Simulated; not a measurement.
# SnTiPt, ωPBEh: a self-consistent calculation at fixed positions

Program: an electronic-structure code (development build), plane waves with its own PAW datasets. The cell matches entry 1522660 of the Crystallography Open Database, at 0.989 times its volume per atom.

## Input

Lengths are in Å, energies in eV and positions fractional. Keys for the starting density, mixing and convergence are left out.

```yaml
crystal:
  lattice:
    - [0.0, 3.068806, 3.068806]
    - [3.068806, 0.0, 3.068806]
    - [3.068806, 3.068806, 0.0]
  atoms:
    - { symbol: Sn, position: [0.5, 0.5, 0.5] }
    - { symbol: Ti, position: [0.0, 0.0, 0.0], spin: 1.0 }
    - { symbol: Pt, position: [0.25, 0.25, 0.25] }
kpoints:
  mp_grid: { grid: [3, 3, 3], shift: [0, 0, 0] }
magnetization:
  spin_polarized: true
scf:
  occupations: { method: fermi_dirac, width: 0.1106 }
hamiltonian:
  pseudopotentials: { kind: paw }
  xc: wpbeh
basis:
  ecutwfc: 420
```

## Result

The hybrid ran on the mesh above. Its free energy and density were then corrected to a 5×5×5 mesh, by adding the change that a PBE run showed between the two meshes.

- Free energy: -21041.8402 eV per cell, -7013.9467 eV per atom (its zero depends on the PAW datasets)
- Valence electrons: 44
- k-points at the start of the run: 4
- Spin: collinear, with every site's spin moment under 0.01 μB

Electrons near each atom are the smooth valence density's integral over a sphere (radii in Å: Sn 1.40, Ti 1.40, Pt 1.40). The spheres may overlap, only waves up to 11 Å⁻¹ are summed, and the values aren't ionic charges.

| Atom | Electrons |
|---|---|
| Sn 1 | 12.53 |
| Ti 2 | 10.82 |
| Pt 3 | 17.38 |

Long-wave Fourier components of the smooth valence density, as the integral over the cell of the density times exp(-iG·r), in electrons:

| h k l | d, Å | Re | Im |
|---|---|---|---|
| 0 0 1 | 3.544 | -1.17 | -12.5 |
| 0 1 0 | 3.544 | -1.17 | -12.5 |
| 1 0 0 | 3.544 | -1.17 | -12.5 |
| 1 1 1 | 3.544 | -1.17 | 12.5 |
| 0 1 1 | 3.069 | 4.54 | 0.00 |
| 1 0 1 | 3.069 | 4.54 | 0.00 |
| 1 1 0 | 3.069 | 4.54 | 0.00 |
| 0 1 -1 | 2.170 | 18.3 | 0.00 |
| 1 0 -1 | 2.170 | 18.3 | 0.00 |
| 1 1 2 | 2.170 | 18.3 | 0.00 |
| 1 -1 0 | 2.170 | 18.3 | 0.00 |
| 1 2 1 | 2.170 | 18.3 | 0.00 |
| 2 1 1 | 2.170 | 18.3 | 0.00 |
| 0 1 2 | 1.851 | -0.38 | 5.33 |

This state isn't known to be the ground state.
